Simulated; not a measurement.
# EuPt2, a composed functional: a self-consistent calculation at fixed positions

Program: an electronic-structure code (development build), plane waves with its own PAW datasets. The cell is a known structure type with other elements put in, then strained and with its atoms displaced. It was generated, and needn't be a real material.

## Input

Lengths are in Å, energies in eV and positions fractional. Keys for the starting density, mixing and convergence are left out.

```yaml
crystal:
  lattice:
    - [0.146032, 3.841986, -0.034611]
    - [3.638736, 0.146032, 0.043651]
    - [1.838927, 2.036396, -4.492905]
  atoms:
    - { symbol: Eu, position: [0.989657, 0.988159, 0.014515] }
    - { symbol: Pt, position: [0.380251, 0.172648, 0.380229] }
    - { symbol: Pt, position: [0.651085, 0.78219, 0.663009] }
kpoints:
  mp_grid: { grid: [5, 5, 4], shift: [0.0, 0.0, 0.0] }
magnetization:
  spin_polarized: false
scf:
  occupations: { method: tetrahedron }
hamiltonian:
  pseudopotentials: { kind: paw }
  xc: { exchange: r2scan, correlation: pbesol }
basis:
  ecutwfc: 500
```

## Result

- Free energy: -33885.0834 eV per cell, -11295.0278 eV per atom (its zero depends on the PAW datasets)
- Valence electrons: 53
- k-points at the start of the run: 51
- Spin: not polarised

Electrons near each atom are the smooth valence density's integral over a sphere (radii in Å: Eu 1.40, Pt 1.40). The spheres may overlap, only waves up to 11 Å⁻¹ are summed, and the values aren't ionic charges.

| Atom | Electrons |
|---|---|
| Eu 1 | 14.89 |
| Pt 2 | 17.39 |
| Pt 3 | 17.37 |

Long-wave Fourier components of the smooth valence density, as its integral over the cell times exp(-iG·r), in electrons:

| h k l | d, Å | Re | Im |
|---|---|---|---|
| 0 0 1 | 4.496 | -5.19 | 1.29 |
| 1 0 1 | 3.551 | 6.86 | 0.70 |
| 1 0 0 | 3.501 | -5.54 | 2.33 |
| 0 1 0 | 3.395 | 18.7 | 1.95 |
| 0 1 1 | 3.337 | -12.1 | -0.31 |
| 1 1 1 | 2.745 | 26.0 | -1.18 |
| 1 -1 0 | 2.538 | 16.6 | -2.17 |
| 1 0 2 | 2.384 | 21.2 | -6.22 |
| 1 1 0 | 2.348 | -7.88 | 0.38 |
| 0 1 -1 | 2.340 | 15.5 | 3.55 |
| 1 0 -1 | 2.338 | 23.5 | 1.73 |
| 1 1 2 | 2.338 | 4.61 | 0.31 |
| 0 1 2 | 2.283 | 20.2 | -2.48 |
| 0 0 2 | 2.248 | 3.71 | -0.38 |

This state isn't known to be the ground state.
